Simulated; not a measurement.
# Sb2Ag2Mg2, r2SCAN: a self-consistent calculation at fixed positions

Program: an electronic-structure code (development build), plane waves with its own PAW datasets. The cell is disordered. It was generated, and needn't be a real material.

## Input

Lengths are in Å, energies in eV and positions fractional. Keys for the starting density, mixing and convergence are left out.

```yaml
crystal:
  lattice:
    - [4.857306, 0.353981, 0.048958]
    - [0.546612, 5.41723, -0.831004]
    - [-0.590923, -0.469609, 5.230605]
  atoms:
    - { symbol: Sb, position: [0.325382, 0.001283, 0.307943] }
    - { symbol: Sb, position: [0.719464, 0.511447, 0.271282] }
    - { symbol: Ag, position: [0.7024, 0.255463, 0.699462] }
    - { symbol: Ag, position: [0.186259, 0.678226, 0.610937] }
    - { symbol: Mg, position: [0.812974, 0.892523, 0.024018] }
    - { symbol: Mg, position: [0.215564, 0.366367, 0.997407] }
kpoints:
  mp_grid: { grid: [4, 4, 4], shift: [0.0, 0.5, 0.5] }
magnetization:
  spin_polarized: false
scf:
  occupations: { method: fermi_dirac }
  lower_state_search: "off"
hamiltonian:
  pseudopotentials: { kind: paw }
  xc: r2scan
basis:
  ecutwfc: 500
```

## Result

- Free energy: -32058.5143 eV per cell, -5343.0857 eV per atom (its zero depends on the PAW datasets)
- Energy extrapolated to zero smearing: -32058.4693 eV per cell
- Valence electrons: 88
- k-points at the start of the run: 32
- Spin: not polarised

Electrons near each atom are the smooth valence density's integral over a sphere (radii in Å: Sb 1.40, Ag 1.40, Mg 1.40). The spheres may overlap, only waves up to 11 Å⁻¹ are summed, and the values aren't ionic charges.

| Atom | Electrons |
|---|---|
| Sb 1 | 13.18 |
| Sb 2 | 13.19 |
| Ag 3 | 18.04 |
| Ag 4 | 18.02 |
| Mg 5 | 8.91 |
| Mg 6 | 8.94 |

Long-wave Fourier components of the smooth valence density, as the integral over the cell of the density times exp(-iG·r), in electrons:

| h k l | d, Å | Re | Im |
|---|---|---|---|
| 0 1 0 | 5.277 | -6.73 | -1.87 |
| 0 0 1 | 5.108 | -6.57 | 1.37 |
| 1 0 0 | 4.789 | -1.08 | 1.16 |
| 0 1 -1 | 4.194 | -3.64 | -1.65 |
| 1 1 0 | 3.840 | 11.2 | 6.31 |
| 1 0 -1 | 3.621 | 5.37 | 1.72 |
| 1 1 -1 | 3.469 | 8.95 | -15.9 |
| 1 0 1 | 3.379 | 1.63 | 12.1 |
| 1 -1 0 | 3.312 | -17.3 | -12.2 |
| 0 1 1 | 3.304 | 9.63 | -10.8 |
| 1 -1 1 | 2.913 | 12.6 | -4.97 |
| 1 1 1 | 2.782 | -39.0 | 24.5 |
| 1 -1 -1 | 2.661 | 33.5 | 30.1 |
| 0 2 0 | 2.639 | -1.90 | 3.70 |

This state isn't known to be the ground state.
